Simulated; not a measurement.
# Cl3RbCa, revPBE: a self-consistent calculation at fixed positions

Program: an electronic-structure code (development build), plane waves with its own PAW datasets. The cell is a known structure type with other elements put in, at an estimated volume. It was generated, and needn't be a real material.

## Input

Lengths are in Å, energies in eV and positions fractional. Keys for the starting density, mixing and convergence are left out.

```yaml
crystal:
  lattice:
    - [5.124646, 0.0, 0.0]
    - [0.0, 5.124646, 0.0]
    - [0.0, 0.0, 5.124646]
  atoms:
    - { symbol: Cl, position: [0.0, 0.5, 0.5] }
    - { symbol: Cl, position: [0.5, 0.0, 0.5] }
    - { symbol: Cl, position: [0.5, 0.5, 0.0] }
    - { symbol: Rb, position: [0.0, 0.0, 0.0] }
    - { symbol: Ca, position: [0.5, 0.5, 0.5] }
kpoints:
  mp_grid: { grid: [4, 4, 4], shift: [0.0, 0.0, 0.0] }
magnetization:
  spin_polarized: false
scf:
  occupations: { method: fermi_dirac }
  lower_state_search: "off"
hamiltonian:
  pseudopotentials: { kind: paw }
  xc: revpbe
basis:
  ecutwfc: 420
```

## Result

- Free energy: -8349.3889 eV per cell, -1669.8778 eV per atom (its zero depends on the PAW datasets)
- Energy extrapolated to zero smearing: -8349.3889 eV per cell
- Valence electrons: 40
- k-points at the start of the run: 10
- Spin: not polarised

Electrons near each atom are the smooth valence density's integral over a sphere (radii in Å: Cl 1.28, Rb 1.40, Ca 1.40). The spheres may overlap, only waves up to 11 Å⁻¹ are summed, and the values aren't ionic charges.

| Atom | Electrons |
|---|---|
| Cl 1 | 6.32 |
| Cl 2 | 6.32 |
| Cl 3 | 6.32 |
| Rb 4 | 7.45 |
| Ca 5 | 8.70 |

Long-wave Fourier components of the smooth valence density, as its integral over the cell times exp(-iG·r), in electrons:

| h k l | d, Å | Re | Im |
|---|---|---|---|
| 0 0 1 | 5.125 | -6.86 | 0.00 |
| 0 1 0 | 5.125 | -6.86 | 0.00 |
| 1 0 0 | 5.125 | -6.86 | 0.00 |
| 0 1 1 | 3.624 | 7.11 | 0.00 |
| 0 1 -1 | 3.624 | 7.11 | 0.00 |
| 1 0 1 | 3.624 | 7.11 | 0.00 |
| 1 0 -1 | 3.624 | 7.11 | 0.00 |
| 1 1 0 | 3.624 | 7.11 | 0.00 |
| 1 -1 0 | 3.624 | 7.11 | 0.00 |
| 1 1 1 | 2.959 | 9.01 | 0.00 |
| 1 1 -1 | 2.959 | 9.01 | 0.00 |
| 1 -1 1 | 2.959 | 9.01 | 0.00 |
| 1 -1 -1 | 2.959 | 9.01 | 0.00 |
| 0 0 2 | 2.562 | 16.4 | 0.00 |

This state isn't known to be the ground state.
